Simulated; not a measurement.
# O4V4Li4, r2SCAN: a self-consistent calculation at fixed positions

Program: an electronic-structure code (development build), plane waves with its own PAW datasets. The cell is a known structure type with other elements put in, at an estimated volume. It was generated, and needn't be a real material.

## Input

Lengths are in Å, energies in eV and positions fractional. Keys for the starting density, mixing and convergence are left out.

```yaml
crystal:
  lattice:
    - [0.0, 0.0, 3.79749161]
    - [4.24413776, -4.24413776, 1.8987458]
    - [4.24413776, 4.24413776, -1.8987458]
  atoms:
    - { symbol: O, position: [0.0, 0.3071, 0.3071] }
    - { symbol: O, position: [0.3071, 0.6929, 0.3071] }
    - { symbol: O, position: [0.0, 0.6929, 0.6929] }
    - { symbol: O, position: [0.6929, 0.3071, 0.6929] }
    - { symbol: V, position: [0.1569, 0.0, 0.3138] }
    - { symbol: V, position: [0.1569, 0.6862, 0.0] }
    - { symbol: V, position: [0.8431, 0.0, 0.6862] }
    - { symbol: V, position: [0.8431, 0.3138, 0.0] }
    - { symbol: Li, position: [0.1376, 0.3624, 0.6376] }
    - { symbol: Li, position: [0.5, 0.3624, 0.3624] }
    - { symbol: Li, position: [0.8624, 0.6376, 0.3624] }
    - { symbol: Li, position: [0.5, 0.6376, 0.6376] }
kpoints:
  mp_grid: { grid: [5, 3, 3], shift: [0.5, 0.0, 0.0] }
magnetization:
  spin_polarized: false
scf:
  occupations: { method: fermi_dirac, width: 0.0179 }
  lower_state_search: "off"
hamiltonian:
  pseudopotentials: { kind: paw }
  xc: r2scan
basis:
  ecutwfc: 500
```

## Result

- Free energy: -14768.0597 eV per cell, -1230.6716 eV per atom (its zero depends on the PAW datasets)
- Energy extrapolated to zero smearing: -14768.0541 eV per cell
- Valence electrons: 88
- k-points at the start of the run: 16
- Spin: not polarised

Electrons near each atom are the smooth valence density's integral over a sphere (radii in Å: O 0.95, V 1.40, Li 1.40). The spheres may overlap, only waves up to 11 Å⁻¹ are summed, and the values aren't ionic charges.

| Atom | Electrons |
|---|---|
| O 1 | 5.87 |
| O 2 | 5.87 |
| O 3 | 5.87 |
| O 4 | 5.87 |
| V 5 | 12.75 |
| V 6 | 12.75 |
| V 7 | 12.75 |
| V 8 | 12.75 |
| Li 9 | 3.77 |
| Li 10 | 3.77 |
| Li 11 | 3.77 |
| Li 12 | 3.77 |

Long-wave Fourier components of the smooth valence density, as its integral over the cell times exp(-iG·r), in electrons:

| h k l | d, Å | Re | Im |
|---|---|---|---|
| 0 0 1 | 6.002 | -0.44 | 0.00 |
| 0 1 0 | 6.002 | -0.44 | 0.00 |
| 0 1 1 | 4.244 | -9.55 | 0.00 |
| 0 1 -1 | 4.244 | -9.55 | 0.00 |
| 1 0 0 | 3.466 | 24.9 | 0.00 |
| 1 0 -1 | 3.466 | 24.9 | 0.00 |
| 1 1 0 | 3.466 | 24.9 | 0.00 |
| 1 1 -1 | 3.466 | 24.9 | 0.00 |
| 0 0 2 | 3.001 | -8.99 | 0.00 |
| 0 2 0 | 3.001 | -8.99 | 0.00 |
| 1 0 1 | 2.685 | -12.8 | 0.00 |
| 1 0 -2 | 2.685 | -12.8 | 0.00 |
| 1 1 1 | 2.685 | -12.8 | 0.00 |
| 1 1 -2 | 2.685 | -12.8 | 0.00 |

This state isn't known to be the ground state.
